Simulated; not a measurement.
# K4S4Mn2, r2SCAN: a self-consistent calculation at fixed positions

Program: an electronic-structure code (development build), plane waves with its own PAW datasets. The cell is a known structure type with other elements put in, at an estimated volume. It was generated, and needn't be a real material.

## Input

Lengths are in Å, energies in eV and positions fractional. Keys for the starting density, mixing and convergence are left out.

```yaml
crystal:
  lattice:
    - [0.0, 0.0, 6.29729]
    - [7.007202, 0.0, 0.0]
    - [3.503601, 6.450322, -3.148645]
  atoms:
    - { symbol: K, position: [0.14639, 0.19291, 0.29278] }
    - { symbol: K, position: [0.85361, 0.80709, 0.70722] }
    - { symbol: K, position: [0.35361, 0.48569, 0.70722] }
    - { symbol: K, position: [0.64639, 0.51431, 0.29278] }
    - { symbol: S, position: [0.89408, 0.30419, 0.78816] }
    - { symbol: S, position: [0.10592, 0.69581, 0.21184] }
    - { symbol: S, position: [0.60592, 0.09235, 0.21184] }
    - { symbol: S, position: [0.39408, 0.90765, 0.78816] }
    - { symbol: Mn, position: [0.25, 0.0, 0.0] }
    - { symbol: Mn, position: [0.75, 0.0, 0.0] }
kpoints:
  mp_grid: { grid: [3, 3, 3], shift: [0.0, 0.0, 0.5] }
magnetization:
  spin_polarized: false
scf:
  occupations: { method: fermi_dirac }
  lower_state_search: "off"
hamiltonian:
  pseudopotentials: { kind: paw }
  xc: r2scan
basis:
  ecutwfc: 500
```

## Result

- Free energy: -17606.7297 eV per cell, -1760.6730 eV per atom (its zero depends on the PAW datasets)
- Energy extrapolated to zero smearing: -17606.4955 eV per cell
- Valence electrons: 90
- k-points at the start of the run: 8
- Spin: not polarised

Electrons near each atom are the smooth valence density's integral over a sphere (radii in Å: K 1.40, S 1.32, Mn 1.40). The spheres may overlap, only waves up to 11 Å⁻¹ are summed, and the values aren't ionic charges.

| Atom | Electrons |
|---|---|
| K 1 | 7.83 |
| K 2 | 7.83 |
| K 3 | 7.83 |
| K 4 | 7.83 |
| S 5 | 5.27 |
| S 6 | 5.27 |
| S 7 | 5.27 |
| S 8 | 5.27 |
| Mn 9 | 14.15 |
| Mn 10 | 14.15 |

Long-wave Fourier components of the smooth valence density, as its integral over the cell times exp(-iG·r), in electrons:

| h k l | d, Å | Re | Im |
|---|---|---|---|
| 0 0 1 | 6.450 | 24.2 | 0.00 |
| 0 1 0 | 6.157 | 22.5 | 0.00 |
| 0 1 1 | 6.157 | 22.5 | 0.00 |
| 1 1 1 | 3.790 | -5.98 | 0.00 |
| 1 -1 0 | 3.790 | 5.98 | 0.00 |
| 1 1 -1 | 3.790 | 5.98 | 0.00 |
| 1 -1 -2 | 3.790 | -5.98 | 0.00 |
| 0 1 2 | 3.665 | 32.5 | 0.00 |
| 0 1 -1 | 3.665 | 32.5 | 0.00 |
| 0 2 1 | 3.504 | 1.77 | 0.00 |
| 0 0 2 | 3.225 | -7.46 | 0.00 |
| 2 0 -1 | 3.149 | 11.3 | 0.00 |
| 0 2 0 | 3.079 | 21.2 | 0.00 |
| 0 2 2 | 3.079 | 21.2 | 0.00 |

This state isn't known to be the ground state.
